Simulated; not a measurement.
# MgFPd, CAM-B3LYP: a self-consistent calculation at fixed positions

Program: an electronic-structure code (development build), plane waves with its own PAW datasets. The system is an isolated atom, molecule or cluster in a periodic box.

## Input

Lengths are in Å, energies in eV and positions fractional. Keys for the starting density, mixing and convergence are left out.

```yaml
crystal:
  lattice:
    - [9.613086, 0.0, 0.0]
    - [0.0, 9.636685, 0.0]
    - [0.0, 0.0, 7.709946]
  atoms:
    - { symbol: Mg, position: [0.366133663, 0.365237034, 0.543489122] }
    - { symbol: F, position: [0.538447769, 0.470350085, 0.456510878] }
    - { symbol: Pd, position: [0.633866337, 0.634762966, 0.491929001] }
kpoints:
  mp_grid: { grid: [1, 1, 1], shift: [0, 0, 0] }
magnetization:
  spin_polarized: false
scf:
  occupations: { method: fermi_dirac }
hamiltonian:
  pseudopotentials: { kind: paw }
  xc: cam_b3lyp
total_charge: 1
basis:
  ecutwfc: 420
```

## Result

- Free energy: -9719.5020 eV per cell, -3239.8340 eV per atom (its zero depends on the PAW datasets)
- Valence electrons: 34
- k-points at the start of the run: 1
- Spin: not polarised

Electrons near each atom are the smooth valence density's integral over a sphere (radii in Å: Mg 1.40, F 0.96, Pd 1.40). The spheres may overlap, only waves up to 11 Å⁻¹ are summed, and the values aren't ionic charges.

| Atom | Electrons |
|---|---|
| Mg 1 | 8.59 |
| F 2 | 6.76 |
| Pd 3 | 17.19 |

Long-wave Fourier components of the smooth valence density, as its integral over the cell times exp(-iG·r), in electrons:

| h k l | d, Å | Re | Im |
|---|---|---|---|
| 0 1 0 | 9.637 | -24.0 | 4.70 |
| 1 0 0 | 9.613 | -24.0 | 7.72 |
| 0 0 1 | 7.710 | -31.5 | -0.43 |
| 1 1 0 | 6.806 | 4.12 | -8.03 |
| 1 -1 0 | 6.806 | 31.0 | -2.86 |
| 0 1 1 | 6.020 | 24.2 | -3.66 |
| 0 1 -1 | 6.020 | 20.3 | -5.37 |
| 1 0 1 | 6.014 | 25.0 | -6.46 |
| 1 0 -1 | 6.014 | 19.6 | -8.13 |
| 1 1 1 | 5.102 | -6.76 | 5.64 |
| 1 1 -1 | 5.102 | -0.78 | 9.57 |
| 1 -1 1 | 5.102 | -29.5 | 2.42 |
| 1 -1 -1 | 5.102 | -28.1 | 2.84 |
| 0 2 0 | 4.818 | 3.30 | -4.41 |

This state isn't known to be the ground state.
